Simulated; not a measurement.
# NdGe2O4Pb, a composed functional: a self-consistent calculation at fixed positions

Program: an electronic-structure code (development build), plane waves with its own PAW datasets. The cell is a known structure type with other elements put in, then strained and with its atoms displaced. It was generated, and needn't be a real material.

## Input

Lengths are in Å, energies in eV and positions fractional. Keys for the starting density, mixing and convergence are left out.

```yaml
crystal:
  lattice:
    - [3.640336, -0.027016, 0.00411]
    - [-0.027016, 3.697748, 0.071718]
    - [0.009646, 0.168343, 8.731634]
  atoms:
    - { symbol: Nd, position: [0.993784, 0.010232, 0.002019] }
    - { symbol: Ge, position: [0.508714, 0.511531, 0.717876] }
    - { symbol: Ge, position: [0.492306, 0.481795, 0.281182] }
    - { symbol: O, position: [0.526421, 0.997499, 0.835759] }
    - { symbol: O, position: [0.993239, 0.51315, 0.834756] }
    - { symbol: O, position: [0.503685, 0.998963, 0.160019] }
    - { symbol: O, position: [0.004459, 0.508493, 0.151827] }
    - { symbol: Pb, position: [0.985108, 0.99966, 0.500104] }
kpoints:
  mp_grid: { grid: [5, 5, 2], shift: [0.0, 0.5, 0.5] }
magnetization:
  spin_polarized: false
scf:
  occupations: { method: fermi_dirac }
  lower_state_search: "off"
hamiltonian:
  pseudopotentials: { kind: paw }
  xc: { exchange: { pbe: 0.8, rpw86: 0.2 }, correlation: lyp }
basis:
  ecutwfc: 420
```

## Result

- Free energy: -30124.8135 eV per cell, -3765.6017 eV per atom (its zero depends on the PAW datasets)
- Energy extrapolated to zero smearing: -30124.5537 eV per cell
- Valence electrons: 80
- k-points at the start of the run: 25
- Spin: not polarised

Electrons near each atom are the smooth valence density's integral over a sphere (radii in Å: Nd 1.40, Ge 1.40, O 0.95, Pb 1.40). The spheres may overlap, only waves up to 11 Å⁻¹ are summed, and the values aren't ionic charges.

| Atom | Electrons |
|---|---|
| Nd 1 | 11.75 |
| Ge 2 | 12.96 |
| Ge 3 | 12.87 |
| O 4 | 5.72 |
| O 5 | 5.72 |
| O 6 | 5.73 |
| O 7 | 5.73 |
| Pb 8 | 12.01 |

Long-wave Fourier components of the smooth valence density, as its integral over the cell times exp(-iG·r), in electrons:

| h k l | d, Å | Re | Im |
|---|---|---|---|
| 0 0 1 | 8.727 | 6.98 | 0.19 |
| 0 0 2 | 4.363 | -10.5 | -0.86 |
| 0 1 0 | 3.695 | -3.94 | -0.16 |
| 1 0 0 | 3.640 | -4.04 | 2.22 |
| 0 1 1 | 3.451 | 1.22 | -0.28 |
| 1 0 1 | 3.363 | 1.76 | 0.13 |
| 0 1 -1 | 3.357 | 5.27 | 0.24 |
| 1 0 -1 | 3.356 | 5.53 | -0.14 |
| 0 0 3 | 2.909 | -7.77 | -1.59 |
| 0 1 2 | 2.875 | 30.6 | -0.16 |
| 1 0 2 | 2.799 | 29.7 | 0.21 |
| 1 0 -2 | 2.792 | 30.5 | 0.58 |
| 0 1 -2 | 2.768 | 28.5 | -0.46 |
| 1 -1 0 | 2.613 | 13.0 | 0.96 |

This state isn't known to be the ground state.
